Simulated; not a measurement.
# LuIn3Cl6Sc2, r2SCAN: a self-consistent calculation at fixed positions

Program: an electronic-structure code (development build), plane waves with its own PAW datasets. The cell is a stack of two films. It was generated, and needn't be a real material.

## Input

Lengths are in Å, energies in eV and positions fractional. Keys for the starting density, mixing and convergence are left out.

```yaml
crystal:
  lattice:
    - [7.08444, -0.026771, -0.027831]
    - [-3.218857, -5.422289, 0.107253]
    - [-0.033802, -0.136883, 8.128533]
  atoms:
    - { symbol: Lu, position: [0.360245, 0.737995, 0.146844] }
    - { symbol: In, position: [0.356137, 0.23357, 0.145602] }
    - { symbol: In, position: [0.858056, 0.735309, 0.14567] }
    - { symbol: In, position: [0.860072, 0.229944, 0.149004] }
    - { symbol: Cl, position: [0.128429, 0.55927, 0.930992] }
    - { symbol: Cl, position: [0.212352, 0.09528, 0.710854] }
    - { symbol: Cl, position: [0.298953, 0.65435, 0.488853] }
    - { symbol: Cl, position: [0.685104, 0.663796, 0.822283] }
    - { symbol: Cl, position: [0.853879, 0.754168, 0.37205] }
    - { symbol: Cl, position: [0.761061, 0.221727, 0.598861] }
    - { symbol: Sc, position: [0.080961, 0.208722, 0.42529] }
    - { symbol: Sc, position: [0.987388, 0.653878, 0.65621] }
kpoints:
  mp_grid: { grid: [3, 4, 3], shift: [0.5, 0.5, 0.5] }
magnetization:
  spin_polarized: false
scf:
  occupations: { method: fermi_dirac, width: 0.0193 }
  lower_state_search: "off"
hamiltonian:
  pseudopotentials: { kind: paw }
  xc: r2scan
basis:
  ecutwfc: 500
```

## Result

- Free energy: -42371.6746 eV per cell, -3530.9729 eV per atom (its zero depends on the PAW datasets)
- Energy extrapolated to zero smearing: -42371.6714 eV per cell
- Valence electrons: 128
- k-points at the start of the run: 18
- Spin: not polarised

Electrons near each atom are the smooth valence density's integral over a sphere (radii in Å: Lu 1.40, In 1.40, Cl 1.28, Sc 1.40). The spheres may overlap, only waves up to 11 Å⁻¹ are summed, and the values aren't ionic charges.

| Atom | Electrons |
|---|---|
| Lu 1 | 22.90 |
| In 2 | 11.44 |
| In 3 | 12.21 |
| In 4 | 11.51 |
| Cl 5 | 6.41 |
| Cl 6 | 6.24 |
| Cl 7 | 6.28 |
| Cl 8 | 6.21 |
| Cl 9 | 6.93 |
| Cl 10 | 6.25 |
| Sc 11 | 9.51 |
| Sc 12 | 9.49 |

Long-wave Fourier components of the smooth valence density, as its integral over the cell times exp(-iG·r), in electrons:

| h k l | d, Å | Re | Im |
|---|---|---|---|
| 0 0 1 | 8.125 | 12.4 | -29.9 |
| 1 0 0 | 6.105 | 15.4 | -12.0 |
| 1 -1 0 | 5.761 | -5.41 | 7.08 |
| 0 1 0 | 5.432 | -8.40 | 17.9 |
| 1 0 1 | 4.906 | -21.7 | 3.65 |
| 1 0 -1 | 4.856 | -6.81 | -11.8 |
| 1 -1 -1 | 4.759 | -21.2 | 1.83 |
| 1 -1 1 | 4.642 | 9.89 | 3.42 |
| 0 1 1 | 4.589 | 0.22 | 6.52 |
| 0 1 -1 | 4.446 | -7.86 | 14.7 |
| 0 0 2 | 4.062 | -9.76 | -41.3 |
| 2 -1 0 | 3.535 | 15.9 | 0.24 |
| 1 0 2 | 3.398 | -2.60 | 3.73 |
| 1 0 -2 | 3.366 | 8.90 | -10.6 |

This state isn't known to be the ground state.
